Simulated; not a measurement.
# MgN2Be2, PBE: a self-consistent calculation at fixed positions

Program: an electronic-structure code (development build), plane waves with its own PAW datasets. The cell is strained, with displaced atoms. It was generated, and needn't be a real material.

## Input

Lengths are in Å, energies in eV and positions fractional. Keys for the starting density, mixing and convergence are left out.

```yaml
crystal:
  lattice:
    - [1.498101, 2.611695, 0.001177]
    - [-1.513157, 2.620388, 0.011123]
    - [-0.017124, 0.012226, 5.227961]
  atoms:
    - { symbol: Mg, position: [0.003223, 0.990826, 0.002321] }
    - { symbol: "N", position: [0.322313, 0.366996, 0.287809] }
    - { symbol: "N", position: [0.679149, 0.667306, 0.729147] }
    - { symbol: Be, position: [0.350512, 0.319309, 0.617863] }
    - { symbol: Be, position: [0.700332, 0.645944, 0.380809] }
kpoints:
  mp_grid: { grid: [7, 7, 4], shift: [0.0, 0.5, 0.5] }
magnetization:
  spin_polarized: false
scf:
  occupations: { method: fermi_dirac }
  lower_state_search: "off"
hamiltonian:
  pseudopotentials: { kind: paw }
  xc: pbe
basis:
  ecutwfc: 420
```

## Result

- Free energy: -2882.2652 eV per cell, -576.4530 eV per atom (its zero depends on the PAW datasets)
- Energy extrapolated to zero smearing: -2882.2652 eV per cell
- Valence electrons: 24
- k-points at the start of the run: 98
- Spin: not polarised

Electrons near each atom are the smooth valence density's integral over a sphere (radii in Å: Mg 1.40, N 1.02, Be 1.31). The spheres may overlap, only waves up to 11 Å⁻¹ are summed, and the values aren't ionic charges.

| Atom | Electrons |
|---|---|
| Mg 1 | 9.39 |
| N 2 | 5.09 |
| N 3 | 5.04 |
| Be 4 | 3.34 |
| Be 5 | 3.36 |

Long-wave Fourier components of the smooth valence density, as the integral over the cell of the density times exp(-iG·r), in electrons:

| h k l | d, Å | Re | Im |
|---|---|---|---|
| 0 0 1 | 5.228 | 5.04 | -0.03 |
| 0 1 0 | 2.616 | 2.62 | 0.75 |
| 1 1 0 | 2.616 | 3.33 | 0.62 |
| 0 0 2 | 2.614 | 0.93 | 0.44 |
| 1 0 0 | 2.603 | 3.65 | -0.09 |
| 0 1 1 | 2.347 | 3.12 | 0.95 |
| 1 1 1 | 2.344 | 11.3 | -0.71 |
| 1 1 -1 | 2.335 | 2.58 | 0.54 |
| 1 0 -1 | 2.333 | 11.4 | 0.26 |
| 0 1 -1 | 2.332 | 11.1 | 0.16 |
| 1 0 1 | 2.327 | 2.41 | -0.03 |
| 0 1 2 | 1.857 | 8.33 | -0.52 |
| 1 1 2 | 1.853 | 5.96 | -0.06 |
| 1 0 -2 | 1.848 | 5.79 | 0.06 |

This state isn't known to be the ground state.
